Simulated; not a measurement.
# RhSm, r2SCAN +U: a self-consistent calculation at fixed positions

Program: an electronic-structure code (development build), plane waves with its own PAW datasets. The cell matches entry 2310183 of the Crystallography Open Database, at 1.044 times its volume per atom.

## Input

Lengths are in Å, energies in eV and positions fractional. Keys for the starting density, mixing and convergence are left out.

```yaml
crystal:
  lattice:
    - [3.51356139, 0.0, 0.0]
    - [0.0, 3.51356139, 0.0]
    - [0.0, 0.0, 3.51356139]
  atoms:
    - { symbol: Rh, position: [0.0, 0.0, 0.0], spin: 1.0 }
    - { symbol: Sm, position: [0.5, 0.5, 0.5], spin: -5.0 }
kpoints:
  mp_grid: { grid: [5, 5, 5], shift: [0.0, 0.0, 0.0] }
magnetization:
  spin_polarized: true
scf:
  occupations: { method: fermi_dirac }
hamiltonian:
  pseudopotentials: { kind: paw }
  xc: r2scan
  hubbard:
    projectors: all-electron-ortho-atomic
    sites: [{ species: Sm, l: f, u_eff: 7.26 }]
basis:
  ecutwfc: 500
```

## Result

- Free energy: -14673.8667 eV per cell, -7336.9334 eV per atom (its zero depends on the PAW datasets)
- Energy extrapolated to zero smearing: -14673.8602 eV per cell
- Valence electrons: 33
- k-points at the start of the run: 63 (the crystal's symmetry wasn't imposed)
- Spin: collinear
- Total spin moment of the cell: about -5.0 μB

Electrons near each atom are the smooth valence density's integral over a sphere (radii in Å: Rh 1.40, Sm 1.40). The spheres may overlap, only waves up to 11 Å⁻¹ are summed, and the values aren't ionic charges. The spin moments are the program's own, from other spheres that don't overlap.

| Atom | Electrons | Spin moment, μB |
|---|---|---|
| Rh 1 | 16.23 | 0.34 |
| Sm 2 | 13.64 | -5.12 |

Eigenvalues of the Hubbard occupation matrices (spin up; spin down):

- Sm 2 4f: 0.00 0.00 0.00 0.00 0.01 0.01 0.01; 0.01 0.01 1.00 1.00 1.00 1.00 1.00

Long-wave Fourier components of the smooth valence density, as its integral over the cell times exp(-iG·r), in electrons:

| h k l | d, Å | Re | Im |
|---|---|---|---|
| 0 0 1 | 3.514 | 2.30 | 0.00 |
| 0 1 0 | 3.514 | 2.30 | 0.00 |
| 1 0 0 | 3.514 | 2.29 | 0.00 |
| 0 1 1 | 2.485 | 15.8 | 0.00 |
| 0 1 -1 | 2.485 | 15.8 | 0.00 |
| 1 0 1 | 2.485 | 15.8 | 0.00 |
| 1 0 -1 | 2.485 | 15.8 | 0.00 |
| 1 1 0 | 2.485 | 15.8 | 0.00 |
| 1 -1 0 | 2.485 | 15.8 | 0.00 |
| 1 1 1 | 2.029 | 1.56 | 0.00 |
| 1 1 -1 | 2.029 | 1.56 | 0.00 |
| 1 -1 1 | 2.029 | 1.56 | 0.00 |
| 1 -1 -1 | 2.029 | 1.57 | 0.00 |
| 0 0 2 | 1.757 | 9.15 | 0.00 |

This state isn't known to be the ground state. An open f shell has many self-consistent states, and a run often ends in a higher one.
